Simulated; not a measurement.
# Hg3Sr3O6, r2SCAN: a self-consistent calculation at fixed positions

Program: an electronic-structure code (development build), plane waves with its own PAW datasets. The cell is a known structure type with other elements put in, at an estimated volume, with no exact symmetry. It was generated, and needn't be a real material.

## Input

Lengths are in Å, energies in eV and positions fractional. Keys for the starting density, mixing and convergence are left out.

```yaml
crystal:
  lattice:
    - [3.80949089, -0.00054008, -0.00293587]
    - [-1.90521288, 3.28374337, -0.00799498]
    - [-0.01454506, -0.05413317, 18.8347855]
  atoms:
    - { symbol: Hg, position: [0.374533, 0.994602, 0.66443] }
    - { symbol: Hg, position: [0.002135, 0.375279, 0.335066] }
    - { symbol: Hg, position: [0.636867, 0.639654, 0.997289] }
    - { symbol: Sr, position: [0.370942, 0.995059, 0.164853] }
    - { symbol: Sr, position: [0.986921, 0.361332, 0.835178] }
    - { symbol: Sr, position: [0.630609, 0.628645, 0.499616] }
    - { symbol: O, position: [0.629255, 0.641852, 0.10464] }
    - { symbol: O, position: [0.378333, 0.01955, 0.767804] }
    - { symbol: O, position: [0.990908, 0.374773, 0.436686] }
    - { symbol: O, position: [0.6459, 0.648349, 0.895364] }
    - { symbol: O, position: [0.008424, 0.369703, 0.230106] }
    - { symbol: O, position: [0.38111, 0.007092, 0.566084] }
kpoints:
  mp_grid: { grid: [6, 6, 1], shift: [0.0, 0.5, 0.5] }
magnetization:
  spin_polarized: false
scf:
  occupations: { method: fermi_dirac, width: 0.0693 }
  lower_state_search: "off"
hamiltonian:
  pseudopotentials: { kind: paw }
  xc: r2scan
basis:
  ecutwfc: 500
```

## Result

- Free energy: -55566.1569 eV per cell, -4630.5131 eV per atom (its zero depends on the PAW datasets)
- Energy extrapolated to zero smearing: -55566.1569 eV per cell
- Valence electrons: 126
- k-points at the start of the run: 18
- Spin: not polarised

Electrons near each atom are the smooth valence density's integral over a sphere (radii in Å: Hg 1.40, Sr 1.40, O 0.95). The spheres may overlap, only waves up to 11 Å⁻¹ are summed, and the values aren't ionic charges.

| Atom | Electrons |
|---|---|
| Hg 1 | 19.05 |
| Hg 2 | 18.91 |
| Hg 3 | 18.85 |
| Sr 4 | 8.17 |
| Sr 5 | 8.15 |
| Sr 6 | 8.15 |
| O 7 | 5.67 |
| O 8 | 5.70 |
| O 9 | 5.73 |
| O 10 | 5.72 |
| O 11 | 5.68 |
| O 12 | 5.77 |

Long-wave Fourier components of the smooth valence density, as the integral over the cell of the density times exp(-iG·r), in electrons:

| h k l | d, Å | Re | Im |
|---|---|---|---|
| 0 0 1 | 18.834 | -0.34 | 0.38 |
| 0 0 2 | 9.417 | 0.73 | 0.30 |
| 0 0 3 | 6.278 | 16.2 | 1.01 |
| 0 0 4 | 4.709 | -2.33 | 1.32 |
| 0 0 5 | 3.767 | 1.08 | 1.04 |
| 1 -1 0 | 3.296 | -11.4 | 0.80 |
| 1 0 0 | 3.295 | -10.4 | 1.65 |
| 0 1 0 | 3.283 | -9.36 | 1.12 |
| 1 0 -1 | 3.248 | -20.6 | 40.8 |
| 1 -1 1 | 3.247 | 47.0 | 0.70 |
| 1 -1 -1 | 3.245 | 7.49 | 0.70 |
| 1 0 1 | 3.243 | -3.75 | -5.77 |
| 0 1 -1 | 3.238 | -2.50 | -5.46 |
| 0 1 1 | 3.232 | -20.9 | 41.0 |

This state isn't known to be the ground state.
